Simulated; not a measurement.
# O4Cr2, a composed functional: a self-consistent calculation at fixed positions

Program: an electronic-structure code (development build), plane waves with its own PAW datasets. The cell is a known structure type with other elements put in, at an estimated volume. It was generated, and needn't be a real material.

## Input

Lengths are in Å, energies in eV and positions fractional. Keys for the starting density, mixing and convergence are left out.

```yaml
crystal:
  lattice:
    - [4.525913, 0.0, 0.0]
    - [0.0, 4.525913, 0.0]
    - [0.0, 0.0, 2.877667]
  atoms:
    - { symbol: O, position: [0.3, 0.3, 0.0], spin: 0.0 }
    - { symbol: O, position: [0.2, 0.8, 0.5], spin: 0.0 }
    - { symbol: O, position: [0.7, 0.7, 0.0], spin: 0.0 }
    - { symbol: O, position: [0.8, 0.2, 0.5], spin: 0.0 }
    - { symbol: Cr, position: [0.0, 0.0, 0.0], spin: 3.0 }
    - { symbol: Cr, position: [0.5, 0.5, 0.5], spin: 3.0 }
kpoints:
  mp_grid: { grid: [2, 2, 4], shift: [0, 0, 0] }
magnetization:
  spin_polarized: true
scf:
  occupations: { method: fermi_dirac, width: 0.0181 }
hamiltonian:
  pseudopotentials: { kind: paw }
  xc: { preset: r2scan0, exx: 0.208 }
basis:
  ecutwfc: 500
```

## Result

The hybrid ran on the mesh above. Its free energy and density were then corrected to a 4×4×6 mesh, by adding the change that an r2SCAN run showed between the two meshes.

- Free energy: -9037.1493 eV per cell, -1506.1915 eV per atom (its zero depends on the PAW datasets)
- Valence electrons: 52
- k-points at the start of the run: 9
- Spin: collinear
- Total spin moment of the cell: about 4.0 μB

Electrons near each atom are the smooth valence density's integral over a sphere (radii in Å: O 0.95, Cr 1.40). The spheres may overlap, only waves up to 11 Å⁻¹ are summed, and the values aren't ionic charges. The spin moments are the program's own, from other spheres that don't overlap.

| Atom | Electrons | Spin moment, μB |
|---|---|---|
| O 1 | 5.77 | -0.18 |
| O 2 | 5.77 | -0.18 |
| O 3 | 5.77 | -0.18 |
| O 4 | 5.77 | -0.18 |
| Cr 5 | 14.42 | 1.98 |
| Cr 6 | 14.42 | 1.98 |

Long-wave Fourier components of the smooth valence density, as its integral over the cell times exp(-iG·r), in electrons:

| h k l | d, Å | Re | Im |
|---|---|---|---|
| 1 1 0 | 3.200 | 20.7 | 0.00 |
| 1 -1 0 | 3.200 | 20.7 | 0.00 |
| 0 1 1 | 2.428 | 10.9 | 0.00 |
| 0 1 -1 | 2.428 | 10.9 | 0.00 |
| 1 0 1 | 2.428 | 10.9 | 0.00 |
| 1 0 -1 | 2.428 | 10.9 | 0.00 |
| 0 2 0 | 2.263 | 3.41 | 0.00 |
| 2 0 0 | 2.263 | 3.41 | 0.00 |
| 1 1 1 | 2.140 | -12.0 | 0.00 |
| 1 1 -1 | 2.140 | -12.0 | 0.00 |
| 1 -1 1 | 2.140 | 12.0 | 0.00 |
| 1 -1 -1 | 2.140 | 12.0 | 0.00 |
| 1 2 0 | 2.024 | 6.93 | 0.00 |
| 1 -2 0 | 2.024 | -6.93 | 0.00 |

This state isn't known to be the ground state. A hybrid can settle in a wrong state on a partly filled d or f shell, so these values are doubtful.
